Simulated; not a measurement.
# SnPd2Tm, PBE +U: a self-consistent calculation at fixed positions

Program: an electronic-structure code (development build), plane waves with its own PAW datasets. The cell is a crystal's, with a point defect. It was generated, and needn't be a real material.

## Input

Lengths are in Å, energies in eV and positions fractional. Keys for the starting density, mixing and convergence are left out.

```yaml
crystal:
  lattice:
    - [0.094774, 3.469116, 3.349837]
    - [3.444912, 0.036661, 3.407949]
    - [3.361887, 3.444203, 0.119686]
  atoms:
    - { symbol: Sn, position: [0.98965, 0.009391, 0.998982] }
    - { symbol: Pd, position: [0.505196, 0.513515, 0.492271] }
    - { symbol: Pd, position: [0.249548, 0.243687, 0.236413] }
    - { symbol: Tm, position: [0.768674, 0.752547, 0.72624] }
kpoints:
  mp_grid: { grid: [5, 5, 5], shift: [0.5, 0.5, 0.0] }
magnetization:
  spin_polarized: true
scf:
  occupations: { method: gaussian, width: 0.0181 }
hamiltonian:
  pseudopotentials: { kind: paw }
  xc: pbe
  hubbard:
    projectors: all-electron-ortho-atomic
    sites: [{ species: Tm, l: f, u_eff: 3.56 }]
basis:
  ecutwfc: 420
```

## Result

- Free energy: -32882.8430 eV per cell, -8220.7108 eV per atom (its zero depends on the PAW datasets)
- Energy extrapolated to zero smearing: -32882.8423 eV per cell
- Valence electrons: 73
- k-points at the start of the run: 63
- Spin: collinear
- Total spin moment of the cell: about 1.4 μB

Electrons near each atom are the smooth valence density's integral over a sphere (radii in Å: Sn 1.40, Pd 1.40, Tm 1.40). The spheres may overlap, only waves up to 11 Å⁻¹ are summed, and the values aren't ionic charges. The spin moments are the program's own, from other spheres that don't overlap.

| Atom | Electrons | Spin moment, μB |
|---|---|---|
| Sn 1 | 12.37 | 0.00 |
| Pd 2 | 17.26 | 0.00 |
| Pd 3 | 17.23 | 0.00 |
| Tm 4 | 21.03 | 1.44 |

Eigenvalues of the Hubbard occupation matrices (spin up; spin down):

- Tm 4 4f: 0.99 1.00 1.00 1.00 1.00 1.00 1.00; 0.00 0.58 0.99 1.00 1.00 1.00 1.00

Long-wave Fourier components of the smooth valence density, as its integral over the cell times exp(-iG·r), in electrons:

| h k l | d, Å | Re | Im |
|---|---|---|---|
| 1 1 1 | 3.989 | -5.42 | -3.14 |
| 0 1 0 | 3.933 | -3.08 | 4.72 |
| 1 0 0 | 3.839 | -1.82 | 5.05 |
| 0 0 1 | 3.801 | -5.41 | 3.33 |
| 1 0 1 | 3.438 | -7.79 | -0.83 |
| 0 1 1 | 3.352 | -7.55 | -4.75 |
| 1 1 0 | 3.315 | -7.69 | 0.26 |
| 1 2 1 | 2.422 | 39.0 | -0.18 |
| 2 1 1 | 2.408 | 38.8 | -0.61 |
| 1 1 2 | 2.403 | 38.5 | 4.14 |
| 1 -1 0 | 2.397 | 38.7 | -0.43 |
| 0 1 -1 | 2.365 | 38.0 | -4.27 |
| 1 0 -1 | 2.297 | 36.6 | -4.55 |
| 2 1 2 | 2.084 | -1.27 | 5.26 |

This state isn't known to be the ground state. An open f shell has many self-consistent states, and a run often ends in a higher one.
